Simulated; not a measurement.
# S8Mn2Yb4, a composed functional: a self-consistent calculation at fixed positions

Program: an electronic-structure code (development build), plane waves with its own PAW datasets. The cell is strained, with displaced atoms. It was generated, and needn't be a real material.

## Input

Lengths are in Å, energies in eV and positions fractional. Keys for the starting density, mixing and convergence are left out.

```yaml
crystal:
  lattice:
    - [0.014695, 5.500443, 5.511267]
    - [5.519266, -0.025639, 5.551601]
    - [5.508945, 5.530456, -0.015318]
  atoms:
    - { symbol: S, position: [0.372423, 0.375166, 0.37762] }
    - { symbol: S, position: [0.37491, 0.877715, 0.874759] }
    - { symbol: S, position: [0.37883, 0.377688, 0.875923] }
    - { symbol: S, position: [0.878165, 0.375689, 0.870463] }
    - { symbol: S, position: [0.871336, 0.37709, 0.384748] }
    - { symbol: S, position: [0.882188, 0.881454, 0.867955] }
    - { symbol: S, position: [0.374128, 0.878105, 0.371704] }
    - { symbol: S, position: [0.875591, 0.872422, 0.378613] }
    - { symbol: Mn, position: [0.996497, 0.998485, 0.005677] }
    - { symbol: Mn, position: [0.255325, 0.242963, 0.256043] }
    - { symbol: Yb, position: [0.625074, 0.626722, 0.621088] }
    - { symbol: Yb, position: [0.125635, 0.626406, 0.624536] }
    - { symbol: Yb, position: [0.629715, 0.624076, 0.128348] }
    - { symbol: Yb, position: [0.621533, 0.125015, 0.630207] }
kpoints:
  mp_grid: { grid: [3, 3, 3], shift: [0.5, 0.0, 0.0] }
magnetization:
  spin_polarized: false
scf:
  occupations: { method: fermi_dirac }
  lower_state_search: standard
hamiltonian:
  pseudopotentials: { kind: paw }
  xc: { exchange: r2scan, correlation: pbesol }
basis:
  ecutwfc: 500
```

## Result

- Free energy: -70373.4287 eV per cell, -5026.6735 eV per atom (its zero depends on the PAW datasets)
- Energy extrapolated to zero smearing: -70373.0908 eV per cell
- Valence electrons: 174
- k-points at the start of the run: 14
- Spin: not polarised

Electrons near each atom are the smooth valence density's integral over a sphere (radii in Å: S 1.32, Mn 1.40, Yb 1.40). The spheres may overlap, only waves up to 11 Å⁻¹ are summed, and the values aren't ionic charges.

| Atom | Electrons |
|---|---|
| S 1 | 5.41 |
| S 2 | 5.40 |
| S 3 | 5.40 |
| S 4 | 5.39 |
| S 5 | 5.42 |
| S 6 | 5.42 |
| S 7 | 5.44 |
| S 8 | 5.42 |
| Mn 9 | 14.13 |
| Mn 10 | 14.12 |
| Yb 11 | 21.98 |
| Yb 12 | 21.97 |
| Yb 13 | 21.94 |
| Yb 14 | 21.97 |

Long-wave Fourier components of the smooth valence density, as its integral over the cell times exp(-iG·r), in electrons:

| h k l | d, Å | Re | Im |
|---|---|---|---|
| 0 1 0 | 6.409 | -16.0 | 17.1 |
| 0 0 1 | 6.393 | -18.2 | 16.7 |
| 1 1 1 | 6.369 | -17.3 | -15.3 |
| 1 0 0 | 6.347 | -17.1 | 17.1 |
| 1 1 0 | 5.539 | -0.66 | 0.24 |
| 1 0 1 | 5.528 | 0.78 | 0.71 |
| 0 1 1 | 5.507 | 1.65 | -0.45 |
| 0 1 -1 | 3.933 | 23.1 | -0.48 |
| 1 2 1 | 3.914 | 23.1 | -0.87 |
| 1 1 2 | 3.903 | 23.1 | -1.52 |
| 1 -1 0 | 3.900 | 23.1 | -2.04 |
| 1 0 -1 | 3.896 | 23.1 | 0.78 |
| 2 1 1 | 3.893 | 23.0 | -1.57 |
| 1 2 0 | 3.351 | 35.0 | 36.0 |

This state isn't known to be the ground state.
